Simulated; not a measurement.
# MnS2, r2SCAN with spin-orbit coupling: a self-consistent calculation at fixed positions

Program: an electronic-structure code (development build), plane waves with its own PAW datasets. The cell is a crystal's, with a point defect. It was generated, and needn't be a real material.

## Input

Lengths are in Å, energies in eV and positions fractional. Keys for the starting density, mixing and convergence are left out.

```yaml
crystal:
  lattice:
    - [-2.672315, 0.126602, 2.679511]
    - [2.753212, 0.053005, 2.760408]
    - [-0.073597, 5.325888, 0.179608]
  atoms:
    - { symbol: Mn, position: [0.003292, 0.005738, 0.998896], spin: 4.5, spin_axis: [-0.70576, 0.03344, 0.70766] }
    - { symbol: S, position: [0.999087, 0.999018, 0.500544] }
    - { symbol: S, position: [0.499225, 0.486126, 0.999087] }
kpoints:
  mp_grid: { grid: [5, 5, 4], shift: [0.5, 0.5, 0.0] }
magnetization:
  noncollinear: true
  spin_orbit: true
scf:
  occupations: { method: methfessel_paxton, width: 0.0269 }
hamiltonian:
  pseudopotentials: { kind: paw_fr }
  xc: r2scan
basis:
  ecutwfc: 500
```

## Result

- Free energy: -5713.7289 eV per cell, -1904.5763 eV per atom (its zero depends on the PAW datasets)
- Energy extrapolated to zero smearing: -5713.7289 eV per cell
- Valence electrons: 27
- k-points at the start of the run: 100
- Spin: spinor wavefunctions
- Total spin moment of the cell: about (-2.1, 0.1, 2.1) μB

Electrons near each atom are the smooth valence density's integral over a sphere (radii in Å: Mn 1.40, S 1.32). The spheres may overlap, only waves up to 11 Å⁻¹ are summed, and the values aren't ionic charges. The spin moments are the program's own, under a smooth weight round each atom that overlaps its neighbours', so an atom can show some of a neighbour's spin and they needn't add up to the total.

| Atom | Electrons | Spin moment (x, y, z), μB |
|---|---|---|
| Mn 1 | 13.65 | -2.90, 0.14, 2.90 |
| S 2 | 4.92 | 0.55, -0.03, -0.55 |
| S 3 | 5.13 | 0.21, -0.01, -0.21 |

Long-wave Fourier components of the smooth valence density, as the integral over the cell of the density times exp(-iG·r), in electrons:

| h k l | d, Å | Re | Im |
|---|---|---|---|
| 0 0 1 | 5.315 | 12.8 | 0.13 |
| 0 1 0 | 3.898 | 11.5 | -0.74 |
| 1 0 0 | 3.778 | 11.3 | -0.24 |
| 0 1 1 | 3.185 | 4.94 | -0.60 |
| 1 0 1 | 3.182 | 4.97 | -0.18 |
| 0 1 -1 | 3.103 | 5.01 | -0.72 |
| 1 0 -1 | 2.986 | 5.15 | -0.31 |
| 1 1 0 | 2.714 | 13.8 | -0.33 |
| 1 -1 0 | 2.711 | 13.8 | -0.02 |
| 0 0 2 | 2.658 | 13.4 | 0.14 |
| 1 1 1 | 2.486 | 9.07 | -0.30 |
| 1 -1 1 | 2.444 | 8.97 | 0.09 |
| 1 -1 -1 | 2.387 | 8.82 | -0.06 |
| 1 1 -1 | 2.354 | 8.70 | -0.46 |

This state isn't known to be the ground state.
